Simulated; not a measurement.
# Tl4O6C2, LDA: a self-consistent calculation at fixed positions

Program: an electronic-structure code (development build), plane waves with its own PAW datasets. The cell is strained, with displaced atoms. It was generated, and needn't be a real material.

## Input

Lengths are in Å, energies in eV and positions fractional. Keys for the starting density, mixing and convergence are left out.

```yaml
crystal:
  lattice:
    - [-0.072576, 5.331614, 0.000238]
    - [6.178336, -2.750503, -0.110211]
    - [-2.159741, 2.696347, -5.887633]
  atoms:
    - { symbol: Tl, position: [0.058679, 0.833306, 0.710583] }
    - { symbol: Tl, position: [0.936775, 0.194203, 0.315031] }
    - { symbol: Tl, position: [0.340234, 0.473073, 0.754277] }
    - { symbol: Tl, position: [0.639876, 0.524366, 0.243725] }
    - { symbol: O, position: [0.38708, 0.197826, 0.007639] }
    - { symbol: O, position: [0.175745, 0.80434, 0.991084] }
    - { symbol: O, position: [0.624023, 0.808156, 0.018684] }
    - { symbol: O, position: [0.802303, 0.191833, 0.000686] }
    - { symbol: O, position: [0.662048, 0.008333, 0.6878] }
    - { symbol: O, position: [0.340526, 0.996568, 0.322984] }
    - { symbol: C, position: [0.626817, 0.138018, 0.896094] }
    - { symbol: C, position: [0.371155, 0.856471, 0.101099] }
kpoints:
  mp_grid: { grid: [4, 3, 3], shift: [0.0, 0.0, 0.0] }
magnetization:
  spin_polarized: false
scf:
  occupations: { method: fermi_dirac, width: 0.02 }
  lower_state_search: "off"
hamiltonian:
  pseudopotentials: { kind: paw }
  xc: lda
basis:
  ecutwfc: 420
```

## Result

- Free energy: -48398.7216 eV per cell, -4033.2268 eV per atom (its zero depends on the PAW datasets)
- Energy extrapolated to zero smearing: -48398.7216 eV per cell
- Valence electrons: 96
- k-points at the start of the run: 19
- Spin: not polarised

Electrons near each atom are the smooth valence density's integral over a sphere (radii in Å: Tl 1.40, O 0.95, C 1.06). The spheres may overlap, only waves up to 11 Å⁻¹ are summed, and the values aren't ionic charges.

| Atom | Electrons |
|---|---|
| Tl 1 | 11.20 |
| Tl 2 | 11.15 |
| Tl 3 | 11.21 |
| Tl 4 | 11.24 |
| O 5 | 5.88 |
| O 6 | 5.81 |
| O 7 | 5.80 |
| O 8 | 6.00 |
| O 9 | 5.87 |
| O 10 | 5.72 |
| C 11 | 6.03 |
| C 12 | 5.14 |

Long-wave Fourier components of the smooth valence density, as the integral over the cell of the density times exp(-iG·r), in electrons:

| h k l | d, Å | Re | Im |
|---|---|---|---|
| 0 0 1 | 5.925 | 16.5 | 0.12 |
| 0 1 0 | 5.814 | 11.1 | -1.06 |
| 0 1 -1 | 5.040 | 13.4 | -0.11 |
| 1 -1 1 | 4.757 | -8.25 | -1.34 |
| 1 0 0 | 4.668 | -6.92 | 0.13 |
| 1 -1 0 | 4.320 | -0.78 | 0.29 |
| 1 0 1 | 4.256 | 1.20 | 2.38 |
| 0 1 1 | 3.609 | -6.31 | 2.74 |
| 1 -1 2 | 3.301 | -15.1 | -2.18 |
| 1 -2 1 | 3.291 | 15.7 | 0.28 |
| 1 0 -1 | 3.269 | -17.2 | -1.58 |
| 1 1 0 | 3.205 | 14.2 | 1.02 |
| 0 1 -2 | 3.070 | -0.79 | -1.11 |
| 0 2 -1 | 3.023 | -3.33 | -1.65 |

This state isn't known to be the ground state.
